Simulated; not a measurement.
# CRh2B2Ce, PBE +U: a self-consistent calculation at fixed positions

Program: an electronic-structure code (development build), plane waves with its own PAW datasets. The cell is strained, with displaced atoms. It was generated, and needn't be a real material.

## Input

Lengths are in Å, energies in eV and positions fractional. Keys for the starting density, mixing and convergence are left out.

```yaml
crystal:
  lattice:
    - [0.009787, 3.778119, 0.121743]
    - [3.905499, 0.009787, -0.042131]
    - [2.013424, 1.732769, -4.991979]
  atoms:
    - { symbol: C, position: [0.010421, 0.989748, 0.010012] }
    - { symbol: Rh, position: [0.729042, 0.303232, 0.498075] }
    - { symbol: Rh, position: [0.251012, 0.755052, 0.509489] }
    - { symbol: B, position: [0.119689, 0.188912, 0.707768] }
    - { symbol: B, position: [0.824928, 0.82195, 0.329043] }
    - { symbol: Ce, position: [0.521911, 0.512722, 0.973055] }
kpoints:
  mp_grid: { grid: [5, 5, 4], shift: [0.5, 0.0, 0.0] }
magnetization:
  spin_polarized: true
scf:
  occupations: { method: fermi_dirac, width: 0.1232 }
hamiltonian:
  pseudopotentials: { kind: paw }
  xc: pbe
  hubbard:
    projectors: all-electron-ortho-atomic
    sites: [{ species: Ce, l: f, u_eff: 6.81 }]
basis:
  ecutwfc: 420
```

## Result

- Free energy: -19945.4810 eV per cell, -3324.2468 eV per atom (its zero depends on the PAW datasets)
- Energy extrapolated to zero smearing: -19945.4230 eV per cell
- Valence electrons: 56
- k-points at the start of the run: 51
- Spin: collinear
- Total spin moment of the cell: about 1.0 μB

Electrons near each atom are the smooth valence density's integral over a sphere (radii in Å: C 1.06, Rh 1.40, B 1.15, Ce 1.40). The spheres may overlap, only waves up to 11 Å⁻¹ are summed, and the values aren't ionic charges. The spin moments are the program's own, from other spheres that don't overlap.

| Atom | Electrons | Spin moment, μB |
|---|---|---|
| C 1 | 4.03 | -0.01 |
| Rh 2 | 16.91 | -0.01 |
| Rh 3 | 16.84 | -0.01 |
| B 4 | 3.48 | 0.00 |
| B 5 | 3.60 | 0.00 |
| Ce 6 | 9.40 | 0.96 |

Eigenvalues of the Hubbard occupation matrices (spin up; spin down):

- Ce 6 4f: 0.01 0.01 0.01 0.01 0.01 0.01 0.99; 0.01 0.01 0.01 0.01 0.01 0.01 0.01

Long-wave Fourier components of the smooth valence density, as its integral over the cell times exp(-iG·r), in electrons:

| h k l | d, Å | Re | Im |
|---|---|---|---|
| 0 0 1 | 5.023 | -18.7 | 2.08 |
| 0 1 1 | 3.667 | 2.06 | -1.53 |
| 0 1 0 | 3.613 | -5.44 | 1.30 |
| 1 0 0 | 3.609 | -2.75 | 0.90 |
| 1 0 1 | 3.459 | 1.27 | -0.34 |
| 1 1 1 | 2.721 | -11.1 | 2.60 |
| 1 -1 0 | 2.705 | -10.4 | -4.67 |
| 1 0 -1 | 2.588 | -2.63 | 0.48 |
| 0 1 2 | 2.570 | -4.60 | -0.12 |
| 0 1 -1 | 2.515 | 0.17 | 0.34 |
| 0 0 2 | 2.511 | 21.4 | 0.30 |
| 1 -1 -1 | 2.445 | 21.1 | 3.71 |
| 1 0 2 | 2.428 | -5.32 | -0.84 |
| 1 1 0 | 2.424 | 20.9 | -2.86 |

This state isn't known to be the ground state. An open f shell has many self-consistent states, and a run often ends in a higher one.
